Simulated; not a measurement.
# La2SiCoO6, PBEsol with spin-orbit coupling: a self-consistent calculation at fixed positions

Program: an electronic-structure code (development build), plane waves with its own PAW datasets. The cell is a crystal's, with a point defect. It was generated, and needn't be a real material.

## Input

Lengths are in Å, energies in eV and positions fractional. Keys for the starting density, mixing and convergence are left out.

```yaml
crystal:
  lattice:
    - [2.663085, 1.536695, 4.287528]
    - [-2.658189, 1.535623, 4.284875]
    - [0.00152, -3.070522, 4.285558]
  atoms:
    - { symbol: La, position: [0.735697, 0.735956, 0.802208] }
    - { symbol: Si, position: [0.516274, 0.442599, 0.492923] }
    - { symbol: Co, position: [0.989611, 0.055825, 0.954396] }
    - { symbol: O, position: [0.662295, 0.239049, 0.812465] }
    - { symbol: O, position: [0.843732, 0.592841, 0.275928] }
    - { symbol: O, position: [0.284288, 0.744941, 0.69538] }
    - { symbol: O, position: [0.205259, 0.330045, 0.716188] }
    - { symbol: O, position: [0.744032, 0.19636, 0.32449] }
    - { symbol: O, position: [0.308655, 0.749171, 0.203584] }
    - { symbol: La, position: [0.281223, 0.243959, 0.230721] }
kpoints:
  mp_grid: { grid: [4, 4, 4], shift: [0.5, 0.5, 0.5] }
magnetization:
  noncollinear: true
  spin_orbit: true
scf:
  occupations: { method: fermi_dirac, width: 0.0479 }
hamiltonian:
  pseudopotentials: { kind: paw_fr }
  xc: pbesol
total_charge: -1
basis:
  ecutwfc: 420
```

## Result

- Free energy: -21405.8899 eV per cell, -2140.5890 eV per atom (its zero depends on the PAW datasets)
- Energy extrapolated to zero smearing: -21405.8614 eV per cell
- Valence electrons: 80
- k-points at the start of the run: 32
- Spin: spinor wavefunctions, with every site's spin moment under 0.01 μB

Electrons near each atom are the smooth valence density's integral over a sphere (radii in Å: La 1.40, Si 1.40, Co 1.39, O 0.95). The spheres may overlap, only waves up to 11 Å⁻¹ are summed, and the values aren't ionic charges.

| Atom | Electrons |
|---|---|
| La 1 | 8.53 |
| Si 2 | 7.05 |
| Co 3 | 17.62 |
| O 4 | 5.93 |
| O 5 | 5.82 |
| O 6 | 5.74 |
| O 7 | 5.94 |
| O 8 | 5.96 |
| O 9 | 5.80 |
| La 10 | 8.68 |

Long-wave Fourier components of the smooth valence density, as its integral over the cell times exp(-iG·r), in electrons:

| h k l | d, Å | Re | Im |
|---|---|---|---|
| 1 0 0 | 4.340 | 9.06 | 0.19 |
| 0 0 1 | 4.336 | 12.2 | 3.75 |
| 0 1 0 | 4.336 | 6.39 | -7.09 |
| 1 1 1 | 4.286 | 7.70 | -0.71 |
| 1 0 1 | 3.746 | 11.3 | 3.56 |
| 1 1 0 | 3.745 | 12.7 | -2.40 |
| 0 1 1 | 3.744 | 12.5 | 1.14 |
| 1 -1 0 | 2.661 | 5.18 | 4.36 |
| 1 0 -1 | 2.660 | 8.87 | 0.04 |
| 0 1 -1 | 2.659 | 10.7 | -5.81 |
| 2 1 1 | 2.638 | 12.5 | -1.27 |
| 1 1 2 | 2.636 | 10.9 | 3.52 |
| 1 2 1 | 2.635 | 12.9 | -6.51 |
| 1 -1 -1 | 2.268 | 15.0 | -2.00 |

A later search on this cell and these settings reached a state 85 meV per atom lower, so the state above isn't the ground state.
